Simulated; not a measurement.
# Ir3Cd3, r2SCAN: a self-consistent calculation at fixed positions

Program: an electronic-structure code (development build), plane waves with its own PAW datasets. The cell is a known structure type with other elements put in, then strained and with its atoms displaced. It was generated, and needn't be a real material.

## Input

Lengths are in Å, energies in eV and positions fractional. Keys for the starting density, mixing and convergence are left out.

```yaml
crystal:
  lattice:
    - [2.766338, 4.657596, -0.027625]
    - [-2.713101, 4.62686, -0.005296]
    - [-0.017413, -0.014823, 4.146504]
  atoms:
    - { symbol: Ir, position: [0.518552, 0.510854, 0.070976] }
    - { symbol: Ir, position: [0.51896, 0.02096, 0.983417] }
    - { symbol: Ir, position: [0.024464, 0.457948, 0.952364] }
    - { symbol: Cd, position: [0.345365, 0.347965, 0.473874] }
    - { symbol: Cd, position: [0.62417, 0.672837, 0.550127] }
    - { symbol: Cd, position: [0.015096, 0.994298, 0.027905] }
kpoints:
  mp_grid: { grid: [4, 4, 4], shift: [0.5, 0.5, 0.5] }
magnetization:
  spin_polarized: false
scf:
  occupations: { method: cold, width: 0.0748 }
  lower_state_search: "off"
hamiltonian:
  pseudopotentials: { kind: paw }
  xc: r2scan
basis:
  ecutwfc: 500
```

## Result

- Free energy: -60646.1767 eV per cell, -10107.6961 eV per atom (its zero depends on the PAW datasets)
- Energy extrapolated to zero smearing: -60646.1760 eV per cell
- Valence electrons: 111
- k-points at the start of the run: 32
- Spin: not polarised

Electrons near each atom are the smooth valence density's integral over a sphere (radii in Å: Ir 1.40, Cd 1.40). The spheres may overlap, only waves up to 11 Å⁻¹ are summed, and the values aren't ionic charges.

| Atom | Electrons |
|---|---|
| Ir 1 | 16.53 |
| Ir 2 | 16.31 |
| Ir 3 | 16.26 |
| Cd 4 | 19.45 |
| Cd 5 | 19.45 |
| Cd 6 | 18.99 |

Long-wave Fourier components of the smooth valence density, as its integral over the cell times exp(-iG·r), in electrons:

| h k l | d, Å | Re | Im |
|---|---|---|---|
| 1 0 0 | 4.742 | -18.3 | -2.51 |
| 0 1 0 | 4.695 | -13.9 | -2.66 |
| 1 1 0 | 4.642 | -7.30 | -1.91 |
| 0 0 1 | 4.146 | 21.1 | -0.86 |
| 1 0 -1 | 3.138 | 25.2 | -0.79 |
| 0 1 1 | 3.113 | 14.6 | -3.77 |
| 1 0 1 | 3.105 | 16.6 | 3.73 |
| 1 1 -1 | 3.103 | 6.25 | 10.1 |
| 0 1 -1 | 3.103 | 23.2 | -2.80 |
| 1 1 1 | 3.082 | 16.8 | -12.5 |
| 1 -1 0 | 2.740 | 28.7 | 5.54 |
| 2 1 0 | 2.708 | 26.2 | 0.87 |
| 1 2 0 | 2.682 | 27.9 | 7.70 |
| 2 0 0 | 2.371 | 28.9 | -8.67 |

This state isn't known to be the ground state.
